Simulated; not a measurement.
# Mg2Li2Ce2, PBE +U: a self-consistent calculation at fixed positions

Program: an electronic-structure code (development build), plane waves with its own PAW datasets. The cell is a known structure type with other elements put in, at an estimated volume. It was generated, and needn't be a real material.

## Input

Lengths are in Å, energies in eV and positions fractional. Keys for the starting density, mixing and convergence are left out.

```yaml
crystal:
  lattice:
    - [4.34573175, 0.0, 0.0]
    - [0.0, 4.34573175, 0.0]
    - [0.0, 0.0, 7.33097427]
  atoms:
    - { symbol: Mg, position: [0.75, 0.25, 0.5] }
    - { symbol: Mg, position: [0.25, 0.75, 0.5] }
    - { symbol: Li, position: [0.25, 0.25, 0.153] }
    - { symbol: Li, position: [0.75, 0.75, 0.847] }
    - { symbol: Ce, position: [0.25, 0.25, 0.721], spin: 1.0 }
    - { symbol: Ce, position: [0.75, 0.75, 0.279], spin: -1.0 }
kpoints:
  mp_grid: { grid: [4, 4, 3], shift: [0.5, 0.5, 0.0] }
magnetization:
  spin_polarized: true
scf:
  occupations: { method: cold, width: 0.2606 }
hamiltonian:
  pseudopotentials: { kind: paw }
  xc: pbe
  hubbard:
    projectors: all-electron-ortho-atomic
    sites: [{ species: Ce, l: f, u_eff: 5.18 }]
basis:
  ecutwfc: 420
```

## Result

- Free energy: -17401.6584 eV per cell, -2900.2764 eV per atom (its zero depends on the PAW datasets)
- Energy extrapolated to zero smearing: -17401.6568 eV per cell
- Valence electrons: 50
- k-points at the start of the run: 6
- Spin: collinear
- Total spin moment of the cell: about 0.0 μB

Electrons near each atom are the smooth valence density's integral over a sphere (radii in Å: Mg 1.40, Li 1.40, Ce 1.40). The spheres may overlap, only waves up to 11 Å⁻¹ are summed, and the values aren't ionic charges. The spin moments are the program's own, from other spheres that don't overlap.

| Atom | Electrons | Spin moment, μB |
|---|---|---|
| Mg 1 | 9.47 | 0.00 |
| Mg 2 | 9.47 | 0.00 |
| Li 3 | 2.57 | -0.03 |
| Li 4 | 2.57 | 0.03 |
| Ce 5 | 9.56 | 1.02 |
| Ce 6 | 9.56 | -1.02 |

Long-wave Fourier components of the smooth valence density, as its integral over the cell times exp(-iG·r), in electrons:

| h k l | d, Å | Re | Im |
|---|---|---|---|
| 0 0 1 | 7.331 | -19.2 | 0.00 |
| 0 1 1 | 3.738 | 8.80 | 0.00 |
| 0 1 -1 | 3.738 | -8.80 | 0.00 |
| 1 0 1 | 3.738 | 8.80 | 0.00 |
| 1 0 -1 | 3.738 | -8.80 | 0.00 |
| 0 0 2 | 3.666 | 2.79 | 0.00 |
| 1 1 0 | 3.073 | 1.35 | 0.00 |
| 1 -1 0 | 3.073 | -1.35 | 0.00 |
| 1 1 1 | 2.834 | -14.1 | 0.00 |
| 1 1 -1 | 2.834 | -14.1 | 0.00 |
| 1 -1 1 | 2.834 | 14.1 | 0.00 |
| 1 -1 -1 | 2.834 | 14.1 | 0.00 |
| 0 1 2 | 2.802 | -6.11 | 0.00 |
| 0 1 -2 | 2.802 | 6.11 | 0.00 |

This state isn't known to be the ground state. An open f shell has many self-consistent states, and a run often ends in a higher one.
